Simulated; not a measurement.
# Sr2S2Cl2Se, r2SCAN: a self-consistent calculation at fixed positions

Program: an electronic-structure code (development build), plane waves with its own PAW datasets. The cell is a crystal's, with a point defect. It was generated, and needn't be a real material.

## Input

Lengths are in Å, energies in eV and positions fractional. Keys for the starting density, mixing and convergence are left out.

```yaml
crystal:
  lattice:
    - [4.595667, -0.011525, 0.082644]
    - [-0.011525, 4.519112, -0.030696]
    - [0.139371, -0.051765, 7.364231]
  atoms:
    - { symbol: Sr, position: [0.297419, 0.287013, 0.145366] }
    - { symbol: Sr, position: [0.707402, 0.780543, 0.772455] }
    - { symbol: S, position: [0.749345, 0.308667, 0.975473] }
    - { symbol: S, position: [0.228893, 0.780546, 0.970261] }
    - { symbol: Cl, position: [0.23089, 0.220962, 0.693577] }
    - { symbol: Cl, position: [0.793564, 0.751117, 0.381339] }
    - { symbol: Se, position: [0.397358, 0.697585, 0.458087] }
kpoints:
  mp_grid: { grid: [4, 4, 3], shift: [0.0, 0.5, 0.0] }
magnetization:
  spin_polarized: false
scf:
  occupations: { method: fermi_dirac }
  lower_state_search: "off"
hamiltonian:
  pseudopotentials: { kind: paw }
  xc: r2scan
total_charge: -2
basis:
  ecutwfc: 500
```

## Result

- Free energy: -16555.0802 eV per cell, -2365.0115 eV per atom (its zero depends on the PAW datasets)
- Energy extrapolated to zero smearing: -16555.0787 eV per cell
- Valence electrons: 64
- k-points at the start of the run: 24
- Spin: not polarised

Electrons near each atom are the smooth valence density's integral over a sphere (radii in Å: Sr 1.40, S 1.32, Cl 1.28, Se 1.40). The spheres may overlap, only waves up to 11 Å⁻¹ are summed, and the values aren't ionic charges.

| Atom | Electrons |
|---|---|
| Sr 1 | 8.51 |
| Sr 2 | 8.38 |
| S 3 | 5.75 |
| S 4 | 5.73 |
| Cl 5 | 6.39 |
| Cl 6 | 6.72 |
| Se 7 | 15.83 |

Long-wave Fourier components of the smooth valence density, as its integral over the cell times exp(-iG·r), in electrons:

| h k l | d, Å | Re | Im |
|---|---|---|---|
| 0 0 1 | 7.360 | -3.88 | 1.40 |
| 1 0 0 | 4.593 | -12.0 | -8.49 |
| 0 1 0 | 4.519 | -4.32 | 12.8 |
| 1 0 1 | 3.963 | 2.92 | 5.31 |
| 0 1 -1 | 3.875 | 2.34 | -19.8 |
| 1 0 -1 | 3.834 | 12.5 | 0.97 |
| 0 1 1 | 3.828 | 2.12 | -11.6 |
| 0 0 2 | 3.680 | 7.55 | 5.90 |
| 1 -1 0 | 3.229 | 7.90 | 9.44 |
| 1 1 0 | 3.214 | -1.27 | -5.66 |
| 1 -1 1 | 2.996 | -2.02 | -9.54 |
| 1 1 1 | 2.963 | -0.43 | 2.05 |
| 1 1 -1 | 2.928 | -5.38 | 9.60 |
| 1 0 2 | 2.925 | -13.4 | -8.29 |

This state isn't known to be the ground state.
